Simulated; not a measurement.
# Sb3CuHf2, r2SCAN: a self-consistent calculation at fixed positions

Program: an electronic-structure code (development build), plane waves with its own PAW datasets. The cell is strained, with displaced atoms. It was generated, and needn't be a real material.

## Input

Lengths are in Å, energies in eV and positions fractional. Keys for the starting density, mixing and convergence are left out.

```yaml
crystal:
  lattice:
    - [3.939427, -0.08111, -0.054743]
    - [-0.08111, 3.890063, -0.098901]
    - [-0.119977, -0.216755, 8.451393]
  atoms:
    - { symbol: Sb, position: [0.564258, 0.54135, 0.998322] }
    - { symbol: Cu, position: [0.062949, 0.053092, 0.011376] }
    - { symbol: Hf, position: [0.009485, 0.444539, 0.753393] }
    - { symbol: Hf, position: [0.472772, 0.994034, 0.27807] }
    - { symbol: Sb, position: [0.000535, 0.487341, 0.385953] }
    - { symbol: Sb, position: [0.493982, 0.039547, 0.623266] }
kpoints:
  mp_grid: { grid: [5, 5, 2], shift: [0.5, 0.5, 0.5] }
magnetization:
  spin_polarized: false
scf:
  occupations: { method: fermi_dirac, width: 0.0298 }
  lower_state_search: "off"
hamiltonian:
  pseudopotentials: { kind: paw }
  xc: r2scan
basis:
  ecutwfc: 500
```

## Result

- Free energy: -57596.0615 eV per cell, -9599.3436 eV per atom (its zero depends on the PAW datasets)
- Energy extrapolated to zero smearing: -57596.0527 eV per cell
- Valence electrons: 116
- k-points at the start of the run: 25
- Spin: not polarised

Electrons near each atom are the smooth valence density's integral over a sphere (radii in Å: Sb 1.40, Cu 1.40, Hf 1.40). The spheres may overlap, only waves up to 11 Å⁻¹ are summed, and the values aren't ionic charges.

| Atom | Electrons |
|---|---|
| Sb 1 | 13.30 |
| Cu 2 | 18.58 |
| Hf 3 | 24.03 |
| Hf 4 | 23.95 |
| Sb 5 | 13.30 |
| Sb 6 | 13.36 |

Long-wave Fourier components of the smooth valence density, as its integral over the cell times exp(-iG·r), in electrons:

| h k l | d, Å | Re | Im |
|---|---|---|---|
| 0 0 1 | 8.440 | 7.96 | -0.18 |
| 0 0 2 | 4.220 | -11.0 | 5.88 |
| 1 0 0 | 3.936 | 5.21 | -7.06 |
| 0 1 0 | 3.884 | 5.70 | -12.1 |
| 1 0 -1 | 3.608 | 10.7 | -24.2 |
| 0 1 -1 | 3.600 | -6.47 | 24.3 |
| 1 0 1 | 3.527 | 6.10 | 21.6 |
| 0 1 1 | 3.461 | 9.83 | -24.6 |
| 0 1 -2 | 2.935 | 6.25 | 16.7 |
| 1 0 -2 | 2.922 | 5.07 | -8.55 |
| 1 0 2 | 2.837 | 4.82 | 11.4 |
| 1 -1 0 | 2.825 | -25.7 | 0.65 |
| 0 0 3 | 2.813 | 40.0 | -5.90 |
| 0 1 2 | 2.787 | 2.15 | -10.8 |

This state isn't known to be the ground state.
